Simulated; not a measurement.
# AuDy2Si4Al6, RPBE: a self-consistent calculation at fixed positions

Program: an electronic-structure code (development build), plane waves with its own PAW datasets. The cell is strained, with displaced atoms. It was generated, and needn't be a real material.

## Input

Lengths are in Å, energies in eV and positions fractional. Keys for the starting density, mixing and convergence are left out.

```yaml
crystal:
  lattice:
    - [4.075184, 0.029905, -0.089185]
    - [-2.011694, 3.563699, 0.003777]
    - [-2.385749, 0.989387, 17.006181]
  atoms:
    - { symbol: Au, position: [0.01181, 0.0362, 0.997996] }
    - { symbol: Dy, position: [0.416605, 0.543527, 0.303668] }
    - { symbol: Dy, position: [0.58364, 0.443565, 0.698037] }
    - { symbol: Si, position: [0.133024, 0.864113, 0.40314] }
    - { symbol: Si, position: [0.870103, 0.140212, 0.597607] }
    - { symbol: Si, position: [0.738222, 0.264801, 0.205838] }
    - { symbol: Si, position: [0.251158, 0.739267, 0.79747] }
    - { symbol: Al, position: [0.666058, 0.297466, 0.043815] }
    - { symbol: Al, position: [0.32353, 0.69817, 0.951936] }
    - { symbol: Al, position: [0.033682, 0.932257, 0.159328] }
    - { symbol: Al, position: [0.95629, 0.068221, 0.847619] }
    - { symbol: Al, position: [0.822494, 0.195706, 0.445429] }
    - { symbol: Al, position: [0.181381, 0.820043, 0.557568] }
kpoints:
  mp_grid: { grid: [5, 5, 1], shift: [0.5, 0.0, 0.5] }
magnetization:
  spin_polarized: false
scf:
  occupations: { method: fermi_dirac }
  lower_state_search: "off"
hamiltonian:
  pseudopotentials: { kind: paw }
  xc: rpbe
basis:
  ecutwfc: 420
```

## Result

- Free energy: -40192.0563 eV per cell, -3091.6966 eV per atom (its zero depends on the PAW datasets)
- Energy extrapolated to zero smearing: -40191.2613 eV per cell
- Valence electrons: 93
- k-points at the start of the run: 13
- Spin: not polarised

Electrons near each atom are the smooth valence density's integral over a sphere (radii in Å: Au 1.40, Dy 1.40, Si 1.40, Al 1.40). The spheres may overlap, only waves up to 11 Å⁻¹ are summed, and the values aren't ionic charges.

| Atom | Electrons |
|---|---|
| Au 1 | 18.40 |
| Dy 2 | 17.98 |
| Dy 3 | 17.97 |
| Si 4 | 3.55 |
| Si 5 | 3.58 |
| Si 6 | 3.52 |
| Si 7 | 3.53 |
| Al 8 | 2.42 |
| Al 9 | 2.44 |
| Al 10 | 2.14 |
| Al 11 | 2.21 |
| Al 12 | 2.21 |
| Al 13 | 2.22 |

Long-wave Fourier components of the smooth valence density, as its integral over the cell times exp(-iG·r), in electrons:

| h k l | d, Å | Re | Im |
|---|---|---|---|
| 0 0 1 | 16.960 | 5.06 | 0.35 |
| 0 0 2 | 8.480 | -8.99 | 1.00 |
| 0 0 3 | 5.653 | 39.2 | 0.68 |
| 0 0 4 | 4.240 | 20.2 | 0.74 |
| 0 1 0 | 3.574 | -10.2 | -4.20 |
| 1 0 -1 | 3.550 | 29.6 | -1.18 |
| 1 0 0 | 3.540 | -7.32 | -1.00 |
| 0 1 1 | 3.532 | 25.6 | -2.14 |
| 1 -1 -1 | 3.516 | -9.64 | 2.92 |
| 1 -1 0 | 3.473 | 27.0 | 1.08 |
| 0 1 -1 | 3.464 | 13.3 | -3.08 |
| 1 -1 -2 | 3.414 | 10.8 | 1.94 |
| 1 0 -2 | 3.412 | 19.9 | -1.30 |
| 0 0 5 | 3.392 | -7.62 | 1.32 |

This state isn't known to be the ground state.
